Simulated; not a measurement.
# Ba2O6SYCu3, r2SCAN: a self-consistent calculation at fixed positions

Program: an electronic-structure code (development build), plane waves with its own PAW datasets. The cell is a crystal's, with a point defect. It was generated, and needn't be a real material.

## Input

Lengths are in Å, energies in eV and positions fractional. Keys for the starting density, mixing and convergence are left out.

```yaml
crystal:
  lattice:
    - [3.763413, -0.022957, -0.021155]
    - [-0.02347, 3.860695, -0.022398]
    - [-0.063249, -0.065502, 11.413514]
  atoms:
    - { symbol: Ba, position: [0.50819, 0.510427, 0.197228] }
    - { symbol: Ba, position: [0.502891, 0.505127, 0.810009] }
    - { symbol: O, position: [0.002217, 0.506507, 0.998679] }
    - { symbol: O, position: [0.001109, 0.002036, 0.159995] }
    - { symbol: S, position: [0.999988, 0.998525, 0.83405] }
    - { symbol: "Y", position: [0.496646, 0.501482, 0.499679] }
    - { symbol: O, position: [0.492356, 0.003733, 0.373673] }
    - { symbol: O, position: [0.504779, 0.002342, 0.62581] }
    - { symbol: Cu, position: [0.015873, 0.005125, 0.997703] }
    - { symbol: Cu, position: [0.997905, 0.998851, 0.342292] }
    - { symbol: Cu, position: [0.00549, 0.999701, 0.655578] }
    - { symbol: O, position: [0.006661, 0.485541, 0.372159] }
    - { symbol: O, position: [0.006187, 0.501022, 0.628644] }
kpoints:
  mp_grid: { grid: [5, 5, 2], shift: [0.0, 0.5, 0.0] }
magnetization:
  spin_polarized: false
scf:
  occupations: { method: fermi_dirac }
  lower_state_search: "off"
hamiltonian:
  pseudopotentials: { kind: paw }
  xc: r2scan
total_charge: -2
basis:
  ecutwfc: 500
```

## Result

- Free energy: -39979.3715 eV per cell, -3075.3363 eV per atom (its zero depends on the PAW datasets)
- Energy extrapolated to zero smearing: -39979.3328 eV per cell
- Valence electrons: 132
- k-points at the start of the run: 26
- Spin: not polarised

Electrons near each atom are the smooth valence density's integral over a sphere (radii in Å: Ba 1.40, O 0.95, S 1.32, Y 1.40, Cu 1.40). The spheres may overlap, only waves up to 11 Å⁻¹ are summed, and the values aren't ionic charges.

| Atom | Electrons |
|---|---|
| Ba 1 | 7.54 |
| Ba 2 | 7.76 |
| O 3 | 5.70 |
| O 4 | 5.78 |
| S 5 | 6.56 |
| Y 6 | 9.02 |
| O 7 | 5.82 |
| O 8 | 5.82 |
| Cu 9 | 19.97 |
| Cu 10 | 19.61 |
| Cu 11 | 19.92 |
| O 12 | 5.82 |
| O 13 | 5.81 |

Long-wave Fourier components of the smooth valence density, as its integral over the cell times exp(-iG·r), in electrons:

| h k l | d, Å | Re | Im |
|---|---|---|---|
| 0 0 1 | 11.412 | -10.4 | -0.01 |
| 0 0 2 | 5.706 | 1.72 | 0.18 |
| 0 1 0 | 3.860 | 34.9 | -0.26 |
| 0 0 3 | 3.804 | 43.0 | 1.37 |
| 1 0 0 | 3.763 | 45.1 | -2.32 |
| 0 1 -1 | 3.670 | 0.99 | 1.22 |
| 0 1 1 | 3.644 | 0.51 | -0.97 |
| 1 0 -1 | 3.586 | 10.5 | 0.12 |
| 1 0 1 | 3.562 | 11.4 | -1.87 |
| 0 1 -2 | 3.215 | -4.90 | 1.10 |
| 0 1 2 | 3.180 | -4.05 | -2.20 |
| 1 0 -2 | 3.158 | 4.53 | -0.14 |
| 1 0 2 | 3.125 | 4.10 | -3.29 |
| 0 0 4 | 2.853 | -17.2 | 1.65 |

This state isn't known to be the ground state.
